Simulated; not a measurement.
# Eu2O2, HSE06: a self-consistent calculation at fixed positions

Program: an electronic-structure code (development build), plane waves with its own PAW datasets. The cell is a known structure type with other elements put in, then strained and with its atoms displaced. It was generated, and needn't be a real material.

## Input

Lengths are in Å, energies in eV and positions fractional. Keys for the starting density, mixing and convergence are left out.

```yaml
crystal:
  lattice:
    - [3.427824, -0.036573, 0.035547]
    - [-1.659685, 0.981625, 6.161465]
    - [1.745585, -3.011322, 0.034091]
  atoms:
    - { symbol: Eu, position: [0.459017, 0.502748, 0.523706], spin: 7.0 }
    - { symbol: Eu, position: [0.99798, 0.002521, 0.014404], spin: 7.0 }
    - { symbol: O, position: [0.214744, 0.648969, 0.215644] }
    - { symbol: O, position: [0.767764, 0.347879, 0.776298] }
kpoints:
  mp_grid: { grid: [4, 2, 4], shift: [0, 0, 0] }
magnetization:
  spin_polarized: true
scf:
  occupations: { method: fermi_dirac }
hamiltonian:
  pseudopotentials: { kind: paw }
  xc: hse06
basis:
  ecutwfc: 420
```

## Result

The hybrid ran on the mesh above. Its free energy and density were then corrected to a 6×3×6 mesh, by adding the change that a PBE run showed between the two meshes.

- Free energy: -18675.3609 eV per cell, -4668.8402 eV per atom (its zero depends on the PAW datasets)
- Valence electrons: 46
- k-points at the start of the run: 20
- Spin: collinear
- Total spin moment of the cell: about 14.2 μB

Electrons near each atom are the smooth valence density's integral over a sphere (radii in Å: Eu 1.40, O 0.95). The spheres may overlap, only waves up to 11 Å⁻¹ are summed, and the values aren't ionic charges. The spin moments are the program's own, from other spheres that don't overlap.

| Atom | Electrons | Spin moment, μB |
|---|---|---|
| Eu 1 | 15.24 | 5.83 |
| Eu 2 | 14.96 | 7.15 |
| O 3 | 5.79 | -0.05 |
| O 4 | 5.78 | -0.05 |

Long-wave Fourier components of the smooth valence density, as its integral over the cell times exp(-iG·r), in electrons:

| h k l | d, Å | Re | Im |
|---|---|---|---|
| 0 1 0 | 6.183 | -6.63 | -0.05 |
| 0 2 0 | 3.092 | 17.1 | -0.72 |
| 0 0 1 | 2.959 | 1.93 | 0.58 |
| 1 -1 1 | 2.952 | 2.60 | -1.62 |
| 1 0 0 | 2.916 | 1.95 | -2.17 |
| 1 0 1 | 2.875 | 10.3 | -0.42 |
| 0 1 -1 | 2.839 | 10.3 | 2.00 |
| 1 -1 0 | 2.799 | 10.0 | 2.36 |
| 0 1 1 | 2.527 | 21.8 | -2.01 |
| 1 1 0 | 2.502 | 21.6 | 2.23 |
| 1 -2 1 | 2.493 | 21.0 | 1.06 |
| 1 1 1 | 2.361 | 6.45 | -0.84 |
| 0 2 -1 | 2.317 | 6.67 | -0.43 |
| 1 -2 0 | 2.294 | 6.94 | -1.51 |

This state isn't known to be the ground state.
